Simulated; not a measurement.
# Ru2Zn6, PBE: a self-consistent calculation at fixed positions

Program: an electronic-structure code (development build), plane waves with its own PAW datasets. The cell is strained, with displaced atoms. It was generated, and needn't be a real material.

## Input

Lengths are in Å, energies in eV and positions fractional. Keys for the starting density, mixing and convergence are left out.

```yaml
crystal:
  lattice:
    - [-0.000167, 3.717051, 0.020154]
    - [3.707791, -0.000167, 0.005878]
    - [1.841685, 1.816864, -7.704174]
  atoms:
    - { symbol: Ru, position: [0.041761, 0.070774, 0.781745], spin: 2.0 }
    - { symbol: Ru, position: [0.971675, 0.956544, 0.204493], spin: 2.0 }
    - { symbol: Zn, position: [0.446038, 0.990364, 0.015964], spin: 0.0 }
    - { symbol: Zn, position: [0.002469, 0.496737, 0.006535], spin: 0.0 }
    - { symbol: Zn, position: [0.815902, 0.215122, 0.517537], spin: 0.0 }
    - { symbol: Zn, position: [0.183117, 0.766333, 0.503438], spin: 0.0 }
    - { symbol: Zn, position: [0.660206, 0.693754, 0.731594], spin: 0.0 }
    - { symbol: Zn, position: [0.331213, 0.432624, 0.236622], spin: 0.0 }
kpoints:
  mp_grid: { grid: [5, 5, 3], shift: [0.0, 0.0, 0.0] }
magnetization:
  spin_polarized: true
scf:
  occupations: { method: fermi_dirac, width: 0.0548 }
hamiltonian:
  pseudopotentials: { kind: paw }
  xc: pbe
basis:
  ecutwfc: 420
```

## Result

- Free energy: -31667.2268 eV per cell, -3958.4033 eV per atom (its zero depends on the PAW datasets)
- Energy extrapolated to zero smearing: -31667.2105 eV per cell
- Valence electrons: 104
- k-points at the start of the run: 38
- Spin: collinear, with every site's spin moment under 0.01 μB

Electrons near each atom are the smooth valence density's integral over a sphere (radii in Å: Ru 1.40, Zn 1.40). The spheres may overlap, only waves up to 11 Å⁻¹ are summed, and the values aren't ionic charges.

| Atom | Electrons |
|---|---|
| Ru 1 | 15.48 |
| Ru 2 | 15.74 |
| Zn 3 | 12.41 |
| Zn 4 | 12.07 |
| Zn 5 | 11.83 |
| Zn 6 | 11.70 |
| Zn 7 | 12.01 |
| Zn 8 | 11.90 |

Long-wave Fourier components of the smooth valence density, as the integral over the cell of the density times exp(-iG·r), in electrons:

| h k l | d, Å | Re | Im |
|---|---|---|---|
| 0 0 1 | 7.717 | 6.75 | 0.17 |
| 0 0 2 | 3.858 | -1.77 | -10.8 |
| 1 0 0 | 3.623 | 20.7 | -4.42 |
| 0 1 0 | 3.608 | 12.4 | 3.64 |
| 1 0 1 | 3.605 | -13.6 | -4.20 |
| 0 1 1 | 3.603 | -2.20 | 3.21 |
| 1 0 -1 | 3.028 | 9.88 | -4.93 |
| 0 1 -1 | 3.013 | 5.34 | -5.29 |
| 0 1 2 | 3.003 | -0.14 | -3.14 |
| 1 0 2 | 2.998 | 2.17 | -1.68 |
| 1 -1 0 | 2.625 | 2.29 | 5.82 |
| 1 1 1 | 2.625 | -3.45 | -7.03 |
| 0 0 3 | 2.572 | -10.2 | -1.46 |
| 1 1 0 | 2.493 | 9.33 | -2.24 |

This state isn't known to be the ground state.
